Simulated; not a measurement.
# Eu2Ta2O8, r2SCAN: a self-consistent calculation at fixed positions

Program: an electronic-structure code (development build), plane waves with its own PAW datasets. The cell is a known structure type with other elements put in, at an estimated volume. It was generated, and needn't be a real material.

## Input

Lengths are in Å, energies in eV and positions fractional. Keys for the starting density, mixing and convergence are left out.

```yaml
crystal:
  lattice:
    - [0.0, 5.401586, 0.0]
    - [5.401586, 0.0, 0.0]
    - [2.700793, 2.700793, -6.014899]
  atoms:
    - { symbol: Eu, position: [0.875, 0.625, 0.75] }
    - { symbol: Eu, position: [0.125, 0.375, 0.25] }
    - { symbol: Ta, position: [0.375, 0.125, 0.75] }
    - { symbol: Ta, position: [0.625, 0.875, 0.25] }
    - { symbol: O, position: [0.21821, 0.34291, 0.58738] }
    - { symbol: O, position: [0.84291, 0.19441, 0.08738] }
    - { symbol: O, position: [0.69441, 0.06971, 0.58738] }
    - { symbol: O, position: [0.56971, 0.71821, 0.08738] }
    - { symbol: O, position: [0.78179, 0.65709, 0.41262] }
    - { symbol: O, position: [0.15709, 0.80559, 0.91262] }
    - { symbol: O, position: [0.30559, 0.93029, 0.41262] }
    - { symbol: O, position: [0.43029, 0.28179, 0.91262] }
kpoints:
  mp_grid: { grid: [4, 4, 3], shift: [0.0, 0.0, 0.5] }
magnetization:
  spin_polarized: false
scf:
  occupations: { method: cold, width: 0.0155 }
hamiltonian:
  pseudopotentials: { kind: paw }
  xc: r2scan
basis:
  ecutwfc: 500
```

## Result

- Free energy: -41999.9938 eV per cell, -3499.9995 eV per atom (its zero depends on the PAW datasets)
- Energy extrapolated to zero smearing: -41999.9938 eV per cell
- Valence electrons: 108
- k-points at the start of the run: 26 (the crystal's symmetry wasn't imposed)
- Spin: not polarised

Electrons near each atom are the smooth valence density's integral over a sphere (radii in Å: Eu 1.40, Ta 1.40, O 0.95). The spheres may overlap, only waves up to 11 Å⁻¹ are summed, and the values aren't ionic charges.

| Atom | Electrons |
|---|---|
| Eu 1 | 14.37 |
| Eu 2 | 14.37 |
| Ta 3 | 13.16 |
| Ta 4 | 13.16 |
| O 5 | 5.84 |
| O 6 | 5.84 |
| O 7 | 5.84 |
| O 8 | 5.84 |
| O 9 | 5.84 |
| O 10 | 5.84 |
| O 11 | 5.84 |
| O 12 | 5.84 |

Long-wave Fourier components of the smooth valence density, as its integral over the cell times exp(-iG·r), in electrons:

| h k l | d, Å | Re | Im |
|---|---|---|---|
| 0 1 0 | 4.928 | 0.63 | 0.00 |
| 0 1 1 | 4.928 | 0.63 | 0.00 |
| 1 0 0 | 4.928 | -0.63 | 0.00 |
| 1 0 1 | 4.928 | 0.63 | 0.00 |
| 1 1 0 | 3.224 | -35.0 | 0.00 |
| 1 1 2 | 3.224 | 35.0 | 0.00 |
| 1 -1 1 | 3.224 | 35.0 | 0.00 |
| 1 -1 -1 | 3.224 | -35.0 | 0.00 |
| 0 1 2 | 3.220 | -3.84 | 0.00 |
| 0 1 -1 | 3.220 | -3.84 | 0.00 |
| 1 0 2 | 3.220 | 3.84 | 0.00 |
| 1 0 -1 | 3.220 | -3.84 | 0.00 |
| 0 0 2 | 3.007 | -15.4 | 0.00 |
| 0 2 1 | 2.701 | 9.57 | 0.00 |

This state isn't known to be the ground state.
